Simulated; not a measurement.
# V2O4, PBE: a self-consistent calculation at fixed positions

Program: an electronic-structure code (development build), plane waves with its own PAW datasets. The cell is a known structure type with other elements put in, at an estimated volume. It was generated, and needn't be a real material.

## Input

Lengths are in Å, energies in eV and positions fractional. Keys for the starting density, mixing and convergence are left out.

```yaml
crystal:
  lattice:
    - [4.64856923, 0.0, 0.0]
    - [0.0, 4.64856923, 0.0]
    - [0.0, 0.0, 3.05574478]
  atoms:
    - { symbol: V, position: [0.0, 0.0, 0.0], spin: 1.0 }
    - { symbol: V, position: [0.5, 0.5, 0.5], spin: -1.0 }
    - { symbol: O, position: [0.304, 0.304, 0.0] }
    - { symbol: O, position: [0.696, 0.696, 0.0] }
    - { symbol: O, position: [0.804, 0.196, 0.5] }
    - { symbol: O, position: [0.196, 0.804, 0.5] }
kpoints:
  mp_grid: { grid: [4, 4, 6], shift: [0.5, 0.5, 0.5] }
magnetization:
  spin_polarized: true
scf:
  occupations: { method: gaussian, width: 0.0185 }
  lower_state_search: "off"
hamiltonian:
  pseudopotentials: { kind: paw }
  xc: pbe
basis:
  ecutwfc: 420
```

## Result

- Free energy: -8098.1799 eV per cell, -1349.6966 eV per atom (its zero depends on the PAW datasets)
- Energy extrapolated to zero smearing: -8098.1792 eV per cell
- Valence electrons: 50
- k-points at the start of the run: 18
- Spin: collinear
- Total spin moment of the cell: about -2.0 μB

Electrons near each atom are the smooth valence density's integral over a sphere (radii in Å: V 1.40, O 0.95). The spheres may overlap, only waves up to 11 Å⁻¹ are summed, and the values aren't ionic charges. The spin moments are the program's own, from other spheres that don't overlap.

| Atom | Electrons | Spin moment, μB |
|---|---|---|
| V 1 | 12.71 | -0.91 |
| V 2 | 12.71 | -0.91 |
| O 3 | 5.66 | 0.08 |
| O 4 | 5.66 | 0.08 |
| O 5 | 5.66 | 0.08 |
| O 6 | 5.66 | 0.08 |

Long-wave Fourier components of the smooth valence density, as its integral over the cell times exp(-iG·r), in electrons:

| h k l | d, Å | Re | Im |
|---|---|---|---|
| 1 1 0 | 3.287 | 19.3 | 0.00 |
| 1 -1 0 | 3.287 | 19.3 | 0.00 |
| 0 1 1 | 2.554 | 9.16 | 0.00 |
| 0 1 -1 | 2.554 | 9.16 | 0.00 |
| 1 0 1 | 2.554 | 9.16 | 0.00 |
| 1 0 -1 | 2.554 | 9.16 | 0.00 |
| 0 2 0 | 2.324 | 2.09 | 0.00 |
| 2 0 0 | 2.324 | 2.09 | 0.00 |
| 1 1 1 | 2.238 | -12.3 | 0.00 |
| 1 1 -1 | 2.238 | -12.3 | 0.00 |
| 1 -1 1 | 2.238 | 12.3 | 0.00 |
| 1 -1 -1 | 2.238 | 12.3 | 0.00 |
| 1 2 0 | 2.079 | 7.50 | 0.00 |
| 1 -2 0 | 2.079 | -7.50 | 0.00 |

This state isn't known to be the ground state.
